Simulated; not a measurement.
# Pr4Rb2Cu2S8, PBE: a self-consistent calculation at fixed positions

Program: an electronic-structure code (development build), plane waves with its own PAW datasets. The cell is a known structure type with other elements put in, at an estimated volume. It was generated, and needn't be a real material.

## Input

Lengths are in Å, energies in eV and positions fractional. Keys for the starting density, mixing and convergence are left out.

```yaml
crystal:
  lattice:
    - [4.020699, 0.0, 0.0]
    - [2.01035, -6.885059, 0.0]
    - [0.0, 0.0, -13.875682]
  atoms:
    - { symbol: Pr, position: [0.36584, 0.26832, 0.93801] }
    - { symbol: Pr, position: [0.63416, 0.73168, 0.43801] }
    - { symbol: Pr, position: [0.63416, 0.73168, 0.06199] }
    - { symbol: Pr, position: [0.36584, 0.26832, 0.56199] }
    - { symbol: Rb, position: [0.10763, 0.78474, 0.75] }
    - { symbol: Rb, position: [0.89237, 0.21526, 0.25] }
    - { symbol: Cu, position: [0.83481, 0.33038, 0.75] }
    - { symbol: Cu, position: [0.16519, 0.66962, 0.25] }
    - { symbol: S, position: [0.42618, 0.14764, 0.75] }
    - { symbol: S, position: [0.57382, 0.85236, 0.25] }
    - { symbol: S, position: [0.26137, 0.47726, 0.39046] }
    - { symbol: S, position: [0.73863, 0.52274, 0.89046] }
    - { symbol: S, position: [0.73863, 0.52274, 0.60954] }
    - { symbol: S, position: [0.26137, 0.47726, 0.10954] }
    - { symbol: S, position: [0.0, 0.0, 0.0] }
    - { symbol: S, position: [0.0, 0.0, 0.5] }
kpoints:
  mp_grid: { grid: [5, 3, 2], shift: [0.0, 0.5, 0.5] }
magnetization:
  spin_polarized: false
scf:
  occupations: { method: fermi_dirac }
  lower_state_search: "off"
hamiltonian:
  pseudopotentials: { kind: paw }
  xc: pbe
basis:
  ecutwfc: 420
```

## Result

- Free energy: -54763.6908 eV per cell, -3422.7307 eV per atom (its zero depends on the PAW datasets)
- Energy extrapolated to zero smearing: -54762.7337 eV per cell
- Valence electrons: 156
- k-points at the start of the run: 8
- Spin: not polarised

Electrons near each atom are the smooth valence density's integral over a sphere (radii in Å: Pr 1.40, Rb 1.40, Cu 1.40, S 1.32). The spheres may overlap, only waves up to 11 Å⁻¹ are summed, and the values aren't ionic charges.

| Atom | Electrons |
|---|---|
| Pr 1 | 10.47 |
| Pr 2 | 10.47 |
| Pr 3 | 10.47 |
| Pr 4 | 10.47 |
| Rb 5 | 7.50 |
| Rb 6 | 7.50 |
| Cu 7 | 18.65 |
| Cu 8 | 18.65 |
| S 9 | 5.45 |
| S 10 | 5.45 |
| S 11 | 5.46 |
| S 12 | 5.46 |
| S 13 | 5.46 |
| S 14 | 5.46 |
| S 15 | 5.36 |
| S 16 | 5.36 |

Long-wave Fourier components of the smooth valence density, as its integral over the cell times exp(-iG·r), in electrons:

| h k l | d, Å | Re | Im |
|---|---|---|---|
| 0 0 2 | 6.938 | -16.2 | 0.00 |
| 0 1 0 | 6.885 | -23.0 | 0.00 |
| 0 1 1 | 6.168 | 38.6 | 0.00 |
| 0 1 -1 | 6.168 | -38.6 | 0.00 |
| 0 1 2 | 4.887 | 10.8 | 0.00 |
| 0 1 -2 | 4.887 | 10.8 | 0.00 |
| 1 0 0 | 3.860 | 4.61 | 0.00 |
| 1 1 0 | 3.860 | 4.61 | 0.00 |
| 0 1 3 | 3.839 | 2.19 | 0.00 |
| 0 1 -3 | 3.839 | -2.19 | 0.00 |
| 1 0 1 | 3.718 | -18.3 | 0.00 |
| 1 0 -1 | 3.718 | 18.3 | 0.00 |
| 1 1 1 | 3.718 | 18.3 | 0.00 |
| 1 1 -1 | 3.718 | -18.3 | 0.00 |

This state isn't known to be the ground state.
